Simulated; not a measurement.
# Dy4Au4, PBE: a self-consistent calculation at fixed positions

Program: an electronic-structure code (development build), plane waves with its own PAW datasets. The cell is a known structure type with other elements put in, at an estimated volume. It was generated, and needn't be a real material.

## Input

Lengths are in Å, energies in eV and positions fractional. Keys for the starting density, mixing and convergence are left out.

```yaml
crystal:
  lattice:
    - [4.426269, 0.0, 0.0]
    - [-0.006703, 7.681954, 0.0]
    - [0.0, 0.0, 5.918548]
  atoms:
    - { symbol: Dy, position: [0.249, 0.181, 0.132] }
    - { symbol: Dy, position: [0.751, 0.319, 0.632] }
    - { symbol: Dy, position: [0.751, 0.819, 0.868] }
    - { symbol: Dy, position: [0.249, 0.681, 0.368] }
    - { symbol: Au, position: [0.245, 0.037, 0.622] }
    - { symbol: Au, position: [0.755, 0.463, 0.122] }
    - { symbol: Au, position: [0.755, 0.963, 0.378] }
    - { symbol: Au, position: [0.245, 0.537, 0.878] }
kpoints:
  mp_grid: { grid: [4, 3, 3], shift: [0.0, 0.0, 0.5] }
magnetization:
  spin_polarized: false
scf:
  occupations: { method: fermi_dirac }
  lower_state_search: "off"
hamiltonian:
  pseudopotentials: { kind: paw }
  xc: pbe
basis:
  ecutwfc: 420
```

## Result

- Free energy: -95011.3327 eV per cell, -11876.4166 eV per atom (its zero depends on the PAW datasets)
- Energy extrapolated to zero smearing: -95009.7288 eV per cell
- Valence electrons: 156
- k-points at the start of the run: 14
- Spin: not polarised

Electrons near each atom are the smooth valence density's integral over a sphere (radii in Å: Dy 1.40, Au 1.40). The spheres may overlap, only waves up to 11 Å⁻¹ are summed, and the values aren't ionic charges.

| Atom | Electrons |
|---|---|
| Dy 1 | 17.85 |
| Dy 2 | 17.85 |
| Dy 3 | 17.85 |
| Dy 4 | 17.85 |
| Au 5 | 17.97 |
| Au 6 | 17.97 |
| Au 7 | 17.97 |
| Au 8 | 17.97 |

Long-wave Fourier components of the smooth valence density, as the integral over the cell of the density times exp(-iG·r), in electrons:

| h k l | d, Å | Re | Im |
|---|---|---|---|
| 0 1 1 | 4.688 | -25.1 | 0.00 |
| 0 1 -1 | 4.688 | -25.1 | 0.00 |
| 1 0 0 | 4.426 | 2.29 | 0.00 |
| 0 2 0 | 3.841 | 12.1 | 0.00 |
| 1 0 1 | 3.545 | -4.48 | 0.00 |
| 1 0 -1 | 3.545 | 4.48 | 0.00 |
| 0 2 1 | 3.222 | -14.4 | 0.00 |
| 0 2 -1 | 3.222 | 14.4 | 0.00 |
| 1 -1 1 | 3.219 | 23.4 | 0.00 |
| 1 -1 -1 | 3.219 | 23.4 | 0.00 |
| 1 1 1 | 3.218 | -25.3 | 0.00 |
| 1 1 -1 | 3.218 | -25.3 | 0.00 |
| 0 0 2 | 2.959 | -2.97 | 0.00 |
| 1 -2 0 | 2.902 | 59.2 | 0.00 |

This state isn't known to be the ground state. Spin polarisation was switched off, and a magnetic state may lie much lower.
